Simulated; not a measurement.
# VH2, LC-ωPBE: a self-consistent calculation at fixed positions

Program: an electronic-structure code (development build), plane waves with its own PAW datasets. The cell matches entry 1538936 of the Crystallography Open Database, at 1.027 times its volume per atom.

## Input

Lengths are in Å, energies in eV and positions fractional. Keys for the starting density, mixing and convergence are left out.

```yaml
crystal:
  lattice:
    - [0.0, 2.154847, 2.154847]
    - [2.154847, 0.0, 2.154847]
    - [2.154847, 2.154847, 0.0]
  atoms:
    - { symbol: V, position: [0.0, 0.0, 0.0] }
    - { symbol: H, position: [0.25, 0.25, 0.25] }
    - { symbol: H, position: [0.75, 0.75, 0.75] }
kpoints:
  mp_grid: { grid: [4, 4, 4], shift: [0, 0, 0] }
magnetization:
  spin_polarized: false
scf:
  occupations: { method: fermi_dirac }
hamiltonian:
  pseudopotentials: { kind: paw }
  xc: lc_wpbe
basis:
  ecutwfc: 420
```

## Result

The hybrid ran on the mesh above. Its free energy and density were then corrected to a 7×7×7 mesh, by adding the change that a PBE run showed between the two meshes.

- Free energy: -2943.0900 eV per cell, -981.0300 eV per atom (its zero depends on the PAW datasets)
- Valence electrons: 15
- k-points at the start of the run: 8
- Spin: not polarised

Electrons near each atom are the smooth valence density's integral over a sphere (radii in Å: V 1.40, H 0.66). The spheres may overlap, only waves up to 11 Å⁻¹ are summed, and the values aren't ionic charges.

| Atom | Electrons |
|---|---|
| V 1 | 12.38 |
| H 2 | 0.73 |
| H 3 | 0.73 |

Long-wave Fourier components of the smooth valence density, as its integral over the cell times exp(-iG·r), in electrons:

| h k l | d, Å | Re | Im |
|---|---|---|---|
| 0 0 1 | 2.488 | 7.03 | 0.00 |
| 0 1 0 | 2.488 | 7.03 | 0.00 |
| 1 0 0 | 2.488 | 7.03 | 0.00 |
| 1 1 1 | 2.488 | 7.03 | 0.00 |
| 0 1 1 | 2.155 | 5.18 | 0.00 |
| 1 0 1 | 2.155 | 5.18 | 0.00 |
| 1 1 0 | 2.155 | 5.18 | 0.00 |
| 0 1 -1 | 1.524 | 4.38 | 0.00 |
| 1 0 -1 | 1.524 | 4.38 | 0.00 |
| 1 1 2 | 1.524 | 4.38 | 0.00 |
| 1 2 1 | 1.524 | 4.38 | 0.00 |
| 1 -1 0 | 1.524 | 4.38 | 0.00 |
| 2 1 1 | 1.524 | 4.38 | 0.00 |
| 0 1 2 | 1.299 | 2.76 | 0.00 |

A later search on this cell and these settings reached a state 240 meV per atom lower, so the state above isn't the ground state.
